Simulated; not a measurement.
# Pb2Dy2, a composed functional: a self-consistent calculation at fixed positions

Program: an electronic-structure code (development build), plane waves with its own PAW datasets. The cell is a known structure type with other elements put in, at an estimated volume. It was generated, and needn't be a real material.

## Input

Lengths are in Å, energies in eV and positions fractional. Keys for the starting density, mixing and convergence are left out.

```yaml
crystal:
  lattice:
    - [4.5636992, 0.0, 0.0]
    - [0.0, 4.5636992, 0.0]
    - [0.0, 0.0, 5.76743642]
  atoms:
    - { symbol: Pb, position: [0.0, 0.5, 0.2364] }
    - { symbol: Pb, position: [0.5, 0.0, 0.7636] }
    - { symbol: Dy, position: [0.0, 0.0, 0.0] }
    - { symbol: Dy, position: [0.5, 0.5, 0.0] }
kpoints:
  mp_grid: { grid: [4, 4, 3], shift: [0.0, 0.0, 0.0] }
magnetization:
  spin_polarized: false
scf:
  occupations: { method: fermi_dirac }
  lower_state_search: "off"
hamiltonian:
  pseudopotentials: { kind: paw }
  xc:
    exchange: { pbe: { weight: 1.0, kappa: 0.526, mu: 0.1525 } }
    correlation: pbesol
basis:
  ecutwfc: 420
```

## Result

- Free energy: -44642.7631 eV per cell, -11160.6908 eV per atom (its zero depends on the PAW datasets)
- Energy extrapolated to zero smearing: -44642.1307 eV per cell
- Valence electrons: 68
- k-points at the start of the run: 12
- Spin: not polarised

Electrons near each atom are the smooth valence density's integral over a sphere (radii in Å: Pb 1.40, Dy 1.40). The spheres may overlap, only waves up to 11 Å⁻¹ are summed, and the values aren't ionic charges.

| Atom | Electrons |
|---|---|
| Pb 1 | 12.48 |
| Pb 2 | 12.48 |
| Dy 3 | 18.45 |
| Dy 4 | 18.45 |

Long-wave Fourier components of the smooth valence density, as its integral over the cell times exp(-iG·r), in electrons:

| h k l | d, Å | Re | Im |
|---|---|---|---|
| 0 0 1 | 5.767 | 36.4 | 0.00 |
| 0 1 1 | 3.579 | 0.00 | 17.6 |
| 0 1 -1 | 3.579 | 0.00 | -17.6 |
| 1 0 1 | 3.579 | 0.00 | -17.6 |
| 1 0 -1 | 3.579 | 0.00 | 17.6 |
| 1 1 0 | 3.227 | 10.5 | 0.00 |
| 1 -1 0 | 3.227 | 10.5 | 0.00 |
| 0 0 2 | 2.884 | 10.8 | 0.00 |
| 1 1 1 | 2.816 | 22.9 | 0.00 |
| 1 1 -1 | 2.816 | 22.9 | 0.00 |
| 1 -1 1 | 2.816 | 22.9 | 0.00 |
| 1 -1 -1 | 2.816 | 22.9 | 0.00 |
| 0 1 2 | 2.438 | 0.00 | 2.20 |
| 0 1 -2 | 2.438 | 0.00 | -2.20 |

This state isn't known to be the ground state.
